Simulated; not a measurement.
# Hf4Cu2Co3Fe3, BLYP: a self-consistent calculation at fixed positions

Program: an electronic-structure code (development build), plane waves with its own PAW datasets. The cell is a stack of two films. It was generated, and needn't be a real material.

## Input

Lengths are in Å, energies in eV and positions fractional. Keys for the starting density, mixing and convergence are left out.

```yaml
crystal:
  lattice:
    - [3.164872, -0.031458, 0.001185]
    - [-0.031458, 2.977608, 0.01646]
    - [0.008232, 0.114332, 20.674472]
  atoms:
    - { symbol: Hf, position: [0.657621, 0.21857, 0.037306] }
    - { symbol: Hf, position: [0.141654, 0.750785, 0.344554] }
    - { symbol: Hf, position: [0.118507, 0.72687, 0.163678] }
    - { symbol: Hf, position: [0.645131, 0.153074, 0.451287] }
    - { symbol: Cu, position: [0.697588, 0.275848, 0.243833], spin: 1.0 }
    - { symbol: Cu, position: [0.195863, 0.701176, 0.53503], spin: 1.0 }
    - { symbol: Co, position: [0.438014, 0.156836, 0.640305], spin: 3.0 }
    - { symbol: Co, position: [0.447831, 0.230491, 0.762264], spin: 3.0 }
    - { symbol: Co, position: [0.48399, 0.186493, 0.891862], spin: -3.0 }
    - { symbol: Fe, position: [0.977559, 0.699868, 0.710609], spin: -4.0 }
    - { symbol: Fe, position: [0.958045, 0.802512, 0.839839], spin: -4.0 }
    - { symbol: Fe, position: [0.030031, 0.650073, 0.948564], spin: -4.0 }
kpoints:
  mp_grid: { grid: [6, 6, 1], shift: [0.0, 0.0, 0.0] }
magnetization:
  spin_polarized: true
scf:
  occupations: { method: gaussian, width: 0.2862 }
hamiltonian:
  pseudopotentials: { kind: paw }
  xc: blyp
basis:
  ecutwfc: 420
```

## Result

- Free energy: -105113.9566 eV per cell, -8759.4964 eV per atom (its zero depends on the PAW datasets)
- Energy extrapolated to zero smearing: -105113.6869 eV per cell
- Valence electrons: 241
- k-points at the start of the run: 20
- Spin: collinear

Electrons near each atom are the smooth valence density's integral over a sphere (radii in Å: Hf 1.40, Cu 1.40, Co 1.39, Fe 1.40). The spheres may overlap, only waves up to 11 Å⁻¹ are summed, and the values aren't ionic charges. The spin moments are the program's own, from other spheres that don't overlap.

| Atom | Electrons | Spin moment, μB |
|---|---|---|
| Hf 1 | 24.06 | 0.11 |
| Hf 2 | 24.04 | 0.00 |
| Hf 3 | 24.06 | -0.02 |
| Hf 4 | 24.11 | 0.00 |
| Cu 5 | 18.75 | 0.00 |
| Cu 6 | 18.52 | 0.00 |
| Co 7 | 16.32 | -1.81 |
| Co 8 | 16.80 | -1.71 |
| Co 9 | 17.07 | -1.58 |
| Fe 10 | 15.75 | -2.71 |
| Fe 11 | 15.93 | -2.48 |
| Fe 12 | 15.99 | -2.00 |

Long-wave Fourier components of the smooth valence density, as its integral over the cell times exp(-iG·r), in electrons:

| h k l | d, Å | Re | Im |
|---|---|---|---|
| 0 0 1 | 20.674 | 5.03 | 2.45 |
| 0 0 2 | 10.337 | -3.86 | 13.3 |
| 0 0 3 | 6.891 | -6.14 | -2.35 |
| 0 0 4 | 5.168 | 9.22 | 17.3 |
| 0 0 5 | 4.135 | -5.05 | -1.00 |
| 0 0 6 | 3.446 | 16.7 | -22.0 |
| 1 0 0 | 3.164 | 1.42 | -4.66 |
| 1 0 1 | 3.128 | 15.5 | 3.72 |
| 1 0 -1 | 3.127 | -1.07 | 31.8 |
| 1 0 2 | 3.027 | -20.1 | 13.0 |
| 1 0 -2 | 3.025 | -5.05 | 4.84 |
| 0 1 0 | 2.977 | 10.9 | -0.91 |
| 0 0 7 | 2.953 | -6.49 | -32.0 |
| 0 1 1 | 2.951 | 1.26 | -2.10 |

This state isn't known to be the ground state.
